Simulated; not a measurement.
# C2Pt2Rb2K2Br6, a composed functional: a self-consistent calculation at fixed positions

Program: an electronic-structure code (development build), plane waves with its own PAW datasets. The cell is a stack of two films. It was generated, and needn't be a real material.

## Input

Lengths are in Å, energies in eV and positions fractional. Keys for the starting density, mixing and convergence are left out.

```yaml
crystal:
  lattice:
    - [6.129959, 0.013179, -0.102405]
    - [-3.078827, -6.829557, 0.042451]
    - [-0.161222, 0.013111, 9.896876]
  atoms:
    - { symbol: C, position: [0.693152, 0.537756, 0.278349] }
    - { symbol: C, position: [0.476568, 0.095238, 0.040726] }
    - { symbol: Pt, position: [0.561961, 0.302942, 0.151094] }
    - { symbol: Rb, position: [0.236601, 0.623542, 0.134499] }
    - { symbol: Rb, position: [0.930579, 0.000386, 0.178208] }
    - { symbol: Pt, position: [0.353314, 0.921854, 0.663119] }
    - { symbol: K, position: [0.67207, 0.578894, 0.829793] }
    - { symbol: K, position: [0.994309, 0.250371, 0.49659] }
    - { symbol: Br, position: [0.511938, 0.255642, 0.514857] }
    - { symbol: Br, position: [0.681082, 0.091993, 0.840127] }
    - { symbol: Br, position: [0.190751, 0.620192, 0.820846] }
    - { symbol: Br, position: [0.031031, 0.77794, 0.510759] }
    - { symbol: Br, position: [0.198133, 0.095898, 0.81387] }
    - { symbol: Br, position: [0.49603, 0.781725, 0.497332] }
kpoints:
  mp_grid: { grid: [3, 3, 2], shift: [0.0, 0.5, 0.0] }
magnetization:
  spin_polarized: false
scf:
  occupations: { method: fermi_dirac, width: 0.0363 }
  lower_state_search: "off"
hamiltonian:
  pseudopotentials: { kind: paw }
  xc: { exchange: r2scan, correlation: pbe }
basis:
  ecutwfc: 500
```

## Result

- Free energy: -51969.0561 eV per cell, -3712.0754 eV per atom (its zero depends on the PAW datasets)
- Energy extrapolated to zero smearing: -51969.0453 eV per cell
- Valence electrons: 122
- k-points at the start of the run: 10
- Spin: not polarised

Electrons near each atom are the smooth valence density's integral over a sphere (radii in Å: C 1.06, Pt 1.40, Rb 1.40, K 1.40, Br 1.40). The spheres may overlap, only waves up to 11 Å⁻¹ are summed, and the values aren't ionic charges.

| Atom | Electrons |
|---|---|
| C 1 | 3.28 |
| C 2 | 3.63 |
| Pt 3 | 17.32 |
| Rb 4 | 7.48 |
| Rb 5 | 7.46 |
| Pt 6 | 17.15 |
| K 7 | 7.82 |
| K 8 | 7.82 |
| Br 9 | 6.08 |
| Br 10 | 6.13 |
| Br 11 | 6.19 |
| Br 12 | 6.26 |
| Br 13 | 6.20 |
| Br 14 | 6.28 |

Long-wave Fourier components of the smooth valence density, as its integral over the cell times exp(-iG·r), in electrons:

| h k l | d, Å | Re | Im |
|---|---|---|---|
| 0 0 1 | 9.893 | -1.89 | 7.84 |
| 0 1 0 | 6.823 | 11.1 | -4.63 |
| 0 1 -1 | 5.624 | 5.77 | -23.4 |
| 0 1 1 | 5.609 | -24.4 | 5.82 |
| 1 -1 0 | 5.599 | -15.3 | -20.2 |
| 1 0 0 | 5.581 | -21.8 | -7.01 |
| 0 0 2 | 4.946 | -7.04 | -22.0 |
| 1 -1 -1 | 4.934 | 6.39 | 6.91 |
| 1 0 -1 | 4.927 | -21.1 | 8.66 |
| 1 -1 1 | 4.813 | 3.08 | -17.6 |
| 1 0 1 | 4.797 | 8.16 | 5.46 |
| 0 1 -2 | 4.010 | 5.08 | 5.85 |
| 0 1 2 | 4.000 | -4.54 | -14.3 |
| 1 -1 -2 | 3.761 | 9.47 | -4.59 |

This state isn't known to be the ground state.
